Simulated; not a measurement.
# Zn13Co, PBE: a self-consistent calculation at fixed positions

Program: an electronic-structure code (development build), plane waves with its own PAW datasets. The cell is strained, with displaced atoms. It was generated, and needn't be a real material.

## Input

Lengths are in Å, energies in eV and positions fractional. Keys for the starting density, mixing and convergence are left out.

```yaml
crystal:
  lattice:
    - [3.697559, 3.631952, 4.014858]
    - [3.829228, -3.843319, 4.093363]
    - [2.98293, -0.010573, -3.974363]
  atoms:
    - { symbol: Zn, position: [0.384642, 0.766996, 0.319515] }
    - { symbol: Zn, position: [0.203352, 0.622383, 0.666735] }
    - { symbol: Zn, position: [0.608822, 0.223583, 0.679879] }
    - { symbol: Zn, position: [0.784281, 0.357728, 0.303198] }
    - { symbol: Co, position: [0.993165, 0.999858, 0.503804] }
    - { symbol: Zn, position: [0.356214, 0.000615, 0.775237] }
    - { symbol: Zn, position: [0.012339, 0.648963, 0.223014] }
    - { symbol: Zn, position: [0.649274, 0.989527, 0.18631] }
    - { symbol: Zn, position: [0.989291, 0.362047, 0.8131] }
    - { symbol: Zn, position: [0.230818, 0.220904, 0.370756] }
    - { symbol: Zn, position: [0.78336, 0.770631, 0.640697] }
    - { symbol: Zn, position: [0.608279, 0.59105, 0.927129] }
    - { symbol: Zn, position: [0.388658, 0.38821, 0.09295] }
    - { symbol: Zn, position: [0.001922, 0.981506, 0.008496] }
kpoints:
  mp_grid: { grid: [3, 3, 4], shift: [0.5, 0.5, 0.0] }
magnetization:
  spin_polarized: false
scf:
  occupations: { method: fermi_dirac }
  lower_state_search: "off"
hamiltonian:
  pseudopotentials: { kind: paw }
  xc: pbe
basis:
  ecutwfc: 420
```

## Result

- Free energy: -48273.8351 eV per cell, -3448.1311 eV per atom (its zero depends on the PAW datasets)
- Energy extrapolated to zero smearing: -48273.7749 eV per cell
- Valence electrons: 173
- k-points at the start of the run: 19
- Spin: not polarised

Electrons near each atom are the smooth valence density's integral over a sphere (radii in Å: Zn 1.40, Co 1.39). The spheres may overlap, only waves up to 11 Å⁻¹ are summed, and the values aren't ionic charges.

| Atom | Electrons |
|---|---|
| Zn 1 | 11.31 |
| Zn 2 | 11.39 |
| Zn 3 | 11.33 |
| Zn 4 | 11.34 |
| Co 5 | 16.87 |
| Zn 6 | 11.38 |
| Zn 7 | 11.52 |
| Zn 8 | 11.41 |
| Zn 9 | 11.33 |
| Zn 10 | 11.33 |
| Zn 11 | 11.36 |
| Zn 12 | 11.49 |
| Zn 13 | 11.51 |
| Zn 14 | 11.46 |

Long-wave Fourier components of the smooth valence density, as its integral over the cell times exp(-iG·r), in electrons:

| h k l | d, Å | Re | Im |
|---|---|---|---|
| 0 1 0 | 6.277 | 9.11 | 0.54 |
| 1 0 0 | 6.046 | 10.8 | 0.22 |
| 1 1 0 | 5.440 | 8.57 | 4.54 |
| 0 0 1 | 4.890 | -6.52 | -1.61 |
| 0 1 -1 | 4.045 | -13.4 | -1.88 |
| 1 0 -1 | 4.021 | -11.8 | 3.43 |
| 1 1 -1 | 4.009 | -8.59 | 1.22 |
| 1 -1 0 | 3.735 | 6.62 | -2.33 |
| 0 1 1 | 3.694 | -14.0 | -0.36 |
| 1 0 1 | 3.616 | -14.2 | 3.87 |
| 1 1 1 | 3.352 | 1.24 | -4.80 |
| 1 2 0 | 3.315 | 2.33 | 1.73 |
| 2 1 0 | 3.212 | 8.08 | 4.66 |
| 0 2 0 | 3.139 | 5.04 | 1.96 |

This state isn't known to be the ground state.
